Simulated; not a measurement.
# Ti6Hg2, a composed functional: a self-consistent calculation at fixed positions

Program: an electronic-structure code (development build), plane waves with its own PAW datasets. The cell matches entry 1523041 of the Crystallography Open Database, at 0.997 times its volume per atom.

## Input

Lengths are in Å, energies in eV and positions fractional. Keys for the starting density, mixing and convergence are left out.

```yaml
crystal:
  lattice:
    - [5.181232, 0.0, 0.0]
    - [0.0, 5.181232, 0.0]
    - [0.0, 0.0, 5.181232]
  atoms:
    - { symbol: Ti, position: [0.25, 0.0, 0.5] }
    - { symbol: Ti, position: [0.5, 0.75, 0.0] }
    - { symbol: Ti, position: [0.75, 0.0, 0.5] }
    - { symbol: Ti, position: [0.5, 0.25, 0.0] }
    - { symbol: Ti, position: [0.0, 0.5, 0.75] }
    - { symbol: Ti, position: [0.0, 0.5, 0.25] }
    - { symbol: Hg, position: [0.0, 0.0, 0.0] }
    - { symbol: Hg, position: [0.5, 0.5, 0.5] }
kpoints:
  mp_grid: { grid: [2, 2, 2], shift: [0, 0, 0] }
magnetization:
  spin_polarized: false
scf:
  occupations: { method: fermi_dirac, width: 0.0189 }
hamiltonian:
  pseudopotentials: { kind: paw }
  xc:
    exchange: pbe
    correlation: pbe
    exx: [{ coeff: 0.289, omega: 0.917 }, { coeff: 0.135 }]
basis:
  ecutwfc: 420
```

## Result

The hybrid ran on the mesh above. Its free energy and density were then corrected to a 4×4×4 mesh, by adding the change that a PBE run showed between the two meshes.

- Free energy: -42627.4368 eV per cell, -5328.4296 eV per atom (its zero depends on the PAW datasets)
- Valence electrons: 112
- k-points at the start of the run: 4
- Spin: not polarised

Electrons near each atom are the smooth valence density's integral over a sphere (radii in Å: Ti 1.40, Hg 1.40). The spheres may overlap, only waves up to 11 Å⁻¹ are summed, and the values aren't ionic charges.

| Atom | Electrons |
|---|---|
| Ti 1 | 10.87 |
| Ti 2 | 10.87 |
| Ti 3 | 10.87 |
| Ti 4 | 10.87 |
| Ti 5 | 10.87 |
| Ti 6 | 10.87 |
| Hg 7 | 18.96 |
| Hg 8 | 18.96 |

Long-wave Fourier components of the smooth valence density, as its integral over the cell times exp(-iG·r), in electrons:

| h k l | d, Å | Re | Im |
|---|---|---|---|
| 0 1 1 | 3.664 | 12.0 | 0.00 |
| 0 1 -1 | 3.664 | 12.0 | 0.00 |
| 1 0 1 | 3.664 | 12.0 | 0.00 |
| 1 0 -1 | 3.664 | 12.0 | 0.00 |
| 1 1 0 | 3.664 | 12.0 | 0.00 |
| 1 -1 0 | 3.664 | 12.0 | 0.00 |
| 0 0 2 | 2.591 | 34.8 | 0.00 |
| 0 2 0 | 2.591 | 34.8 | 0.00 |
| 2 0 0 | 2.591 | 34.8 | 0.00 |
| 0 1 2 | 2.317 | 22.5 | 0.00 |
| 0 1 -2 | 2.317 | 22.5 | 0.00 |
| 0 2 1 | 2.317 | -22.5 | 0.00 |
| 0 2 -1 | 2.317 | -22.5 | 0.00 |
| 1 0 2 | 2.317 | -22.5 | 0.00 |

This state isn't known to be the ground state.
